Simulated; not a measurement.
# PrC2, HSE06: a self-consistent calculation at fixed positions

Program: an electronic-structure code (development build), plane waves with its own PAW datasets. The cell is a known structure type with other elements put in, then strained and with its atoms displaced. It was generated, and needn't be a real material.

## Input

Lengths are in Å, energies in eV and positions fractional. Keys for the starting density, mixing and convergence are left out.

```yaml
crystal:
  lattice:
    - [0.008167, 2.798529, 2.790208]
    - [2.773262, 0.02045, 2.777926]
    - [2.789729, 2.802714, 0.003982]
  atoms:
    - { symbol: Pr, position: [0.022307, 0.03003, 0.946278] }
    - { symbol: C, position: [0.245599, 0.18277, 0.295061] }
    - { symbol: C, position: [0.749294, 0.765625, 0.763531] }
kpoints:
  mp_grid: { grid: [3, 3, 3], shift: [0, 0, 0] }
magnetization:
  spin_polarized: false
scf:
  occupations: { method: cold, width: 0.0359 }
hamiltonian:
  pseudopotentials: { kind: paw }
  xc: hse06
basis:
  ecutwfc: 420
```

## Result

The hybrid ran on the mesh above. Its free energy and density were then corrected to a 6×6×6 mesh, by adding the change that a PBE run showed between the two meshes.

- Free energy: -7432.6868 eV per cell, -2477.5623 eV per atom (its zero depends on the PAW datasets)
- Valence electrons: 21
- k-points at the start of the run: 14
- Spin: not polarised

Electrons near each atom are the smooth valence density's integral over a sphere (radii in Å: Pr 1.40, C 1.06). The spheres may overlap, only waves up to 11 Å⁻¹ are summed, and the values aren't ionic charges.

| Atom | Electrons |
|---|---|
| Pr 1 | 10.82 |
| C 2 | 3.55 |
| C 3 | 3.49 |

Long-wave Fourier components of the smooth valence density, as its integral over the cell times exp(-iG·r), in electrons:

| h k l | d, Å | Re | Im |
|---|---|---|---|
| 1 1 1 | 3.226 | 5.20 | 0.08 |
| 0 0 1 | 3.220 | 5.20 | 2.14 |
| 1 0 0 | 3.214 | 6.05 | -0.87 |
| 0 1 0 | 3.195 | 7.17 | -0.96 |
| 1 0 1 | 2.790 | 0.67 | 1.69 |
| 1 1 0 | 2.782 | 0.58 | -2.35 |
| 0 1 1 | 2.777 | 0.65 | 0.85 |
| 1 1 2 | 1.977 | 4.12 | 0.26 |
| 2 1 1 | 1.976 | 4.21 | -0.25 |
| 1 0 -1 | 1.968 | 4.02 | -0.51 |
| 0 1 -1 | 1.964 | 3.69 | -0.36 |
| 1 2 1 | 1.963 | 3.96 | -0.06 |
| 1 -1 0 | 1.960 | 4.08 | -0.21 |
| 2 1 2 | 1.688 | 1.08 | 0.23 |

This state isn't known to be the ground state.
